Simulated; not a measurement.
# Pd6Ir2, a composed functional +U: a self-consistent calculation at fixed positions

Program: an electronic-structure code (development build), plane waves with its own PAW datasets. The cell is a known structure type with other elements put in, at an estimated volume. It was generated, and needn't be a real material.

## Input

Lengths are in Å, energies in eV and positions fractional. Keys for the starting density, mixing and convergence are left out.

```yaml
crystal:
  lattice:
    - [0.0, 3.94101396, 0.0]
    - [3.94101396, 0.0, 0.0]
    - [1.97050698, 1.97050698, -7.80346942]
  atoms:
    - { symbol: Pd, position: [0.75, 0.25, 0.5] }
    - { symbol: Pd, position: [0.25, 0.75, 0.5] }
    - { symbol: Pd, position: [0.5, 0.0, 0.0] }
    - { symbol: Pd, position: [0.0, 0.5, 0.0] }
    - { symbol: Pd, position: [0.3745, 0.3745, 0.251] }
    - { symbol: Pd, position: [0.6255, 0.6255, 0.749] }
    - { symbol: Ir, position: [0.12465, 0.12465, 0.7507] }
    - { symbol: Ir, position: [0.87535, 0.87535, 0.2493] }
kpoints:
  mp_grid: { grid: [5, 5, 3], shift: [0.0, 0.0, 0.0] }
magnetization:
  spin_polarized: false
scf:
  occupations: { method: fermi_dirac }
  lower_state_search: "off"
hamiltonian:
  pseudopotentials: { kind: paw }
  xc: { exchange: r2scan, correlation: pbesol }
  hubbard:
    projectors: all-electron-ortho-atomic
    sites:
      - { species: Ir, l: d, u_eff: 2.03 }
      - { species: Pd, l: d, u_eff: 3.4 }
basis:
  ecutwfc: 500
```

## Result

- Free energy: -65878.4559 eV per cell, -8234.8070 eV per atom (its zero depends on the PAW datasets)
- Energy extrapolated to zero smearing: -65878.3110 eV per cell
- Valence electrons: 142
- k-points at the start of the run: 24
- Spin: not polarised

Electrons near each atom are the smooth valence density's integral over a sphere (radii in Å: Pd 1.40, Ir 1.40). The spheres may overlap, only waves up to 11 Å⁻¹ are summed, and the values aren't ionic charges.

| Atom | Electrons |
|---|---|
| Pd 1 | 17.44 |
| Pd 2 | 17.44 |
| Pd 3 | 17.44 |
| Pd 4 | 17.44 |
| Pd 5 | 17.44 |
| Pd 6 | 17.44 |
| Ir 7 | 15.84 |
| Ir 8 | 15.84 |

Eigenvalues of the Hubbard occupation matrices (for one spin):

- Pd 1 4d: 0.92 0.92 0.96 0.97 0.98
- Pd 2 4d: 0.92 0.92 0.96 0.97 0.98
- Pd 3 4d: 0.85 0.95 0.97 0.97 0.98
- Pd 4 4d: 0.85 0.95 0.97 0.97 0.98
- Pd 5 4d: 0.86 0.96 0.96 0.96 0.98
- Pd 6 4d: 0.86 0.96 0.96 0.96 0.98
- Ir 7 5d: 0.74 0.74 0.75 0.91 0.93
- Ir 8 5d: 0.74 0.74 0.75 0.91 0.93

Long-wave Fourier components of the smooth valence density, as its integral over the cell times exp(-iG·r), in electrons:

| h k l | d, Å | Re | Im |
|---|---|---|---|
| 0 0 1 | 7.803 | -0.07 | 0.00 |
| 0 0 2 | 3.902 | 3.20 | 0.00 |
| 0 1 0 | 3.821 | -2.17 | 0.00 |
| 0 1 1 | 3.821 | -2.17 | 0.00 |
| 1 0 0 | 3.821 | -2.17 | 0.00 |
| 1 0 1 | 3.821 | -2.17 | 0.00 |
| 0 1 2 | 3.141 | 2.69 | 0.00 |
| 0 1 -1 | 3.141 | 2.68 | 0.00 |
| 1 0 2 | 3.141 | 2.69 | 0.00 |
| 1 0 -1 | 3.141 | 2.68 | 0.00 |
| 1 1 1 | 2.787 | -3.55 | 0.00 |
| 1 -1 0 | 2.787 | -3.55 | 0.00 |
| 1 1 0 | 2.624 | -0.04 | 0.00 |
| 1 1 2 | 2.624 | -0.04 | 0.00 |

This state isn't known to be the ground state.
